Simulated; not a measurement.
# Zn5Eu, PBE: a self-consistent calculation at fixed positions

Program: an electronic-structure code (development build), plane waves with its own PAW datasets. The cell is strained, with displaced atoms. It was generated, and needn't be a real material.

## Input

Lengths are in Å, energies in eV and positions fractional. Keys for the starting density, mixing and convergence are left out.

```yaml
crystal:
  lattice:
    - [2.868269, 4.80955, -0.084259]
    - [-2.605021, 4.657563, -0.099704]
    - [0.012261, -0.084312, 4.273204]
  atoms:
    - { symbol: Zn, position: [0.334431, 0.339939, 0.993944] }
    - { symbol: Zn, position: [0.647177, 0.680565, 0.994787] }
    - { symbol: Eu, position: [0.003171, 0.996743, 0.993426] }
    - { symbol: Zn, position: [0.487075, 0.494705, 0.496304] }
    - { symbol: Zn, position: [0.480281, 0.022018, 0.47697] }
    - { symbol: Zn, position: [0.017295, 0.494236, 0.500303] }
kpoints:
  mp_grid: { grid: [4, 4, 4], shift: [0.0, 0.5, 0.0] }
magnetization:
  spin_polarized: true
scf:
  occupations: { method: gaussian, width: 0.1731 }
hamiltonian:
  pseudopotentials: { kind: paw }
  xc: pbe
basis:
  ecutwfc: 420
```

## Result

- Free energy: -25363.0622 eV per cell, -4227.1770 eV per atom (its zero depends on the PAW datasets)
- Energy extrapolated to zero smearing: -25363.0324 eV per cell
- Valence electrons: 77
- k-points at the start of the run: 32
- Spin: collinear
- Total spin moment of the cell: about 7.0 μB

Electrons near each atom are the smooth valence density's integral over a sphere (radii in Å: Zn 1.40, Eu 1.40). The spheres may overlap, only waves up to 11 Å⁻¹ are summed, and the values aren't ionic charges. The spin moments are the program's own, from other spheres that don't overlap.

| Atom | Electrons | Spin moment, μB |
|---|---|---|
| Zn 1 | 11.45 | 0.00 |
| Zn 2 | 11.27 | 0.00 |
| Eu 3 | 14.78 | 6.70 |
| Zn 4 | 11.37 | 0.00 |
| Zn 5 | 11.41 | 0.00 |
| Zn 6 | 11.29 | 0.01 |

Long-wave Fourier components of the smooth valence density, as its integral over the cell times exp(-iG·r), in electrons:

| h k l | d, Å | Re | Im |
|---|---|---|---|
| 1 0 0 | 4.851 | -8.42 | -4.16 |
| 1 1 0 | 4.725 | -6.65 | 2.12 |
| 0 1 0 | 4.622 | -7.02 | -1.20 |
| 0 0 1 | 4.271 | 2.57 | -0.43 |
| 1 1 -1 | 3.232 | 10.9 | -2.90 |
| 1 0 -1 | 3.227 | 9.32 | 0.41 |
| 1 0 1 | 3.184 | 9.00 | 3.51 |
| 0 1 -1 | 3.177 | 10.8 | 3.50 |
| 1 1 1 | 3.108 | 10.5 | -0.52 |
| 0 1 1 | 3.098 | 10.3 | 1.58 |
| 2 1 0 | 2.798 | 17.2 | 1.42 |
| 1 -1 0 | 2.733 | 17.0 | 1.05 |
| 1 2 0 | 2.666 | 16.6 | -1.18 |
| 2 0 0 | 2.425 | 23.7 | 0.44 |

This state isn't known to be the ground state.
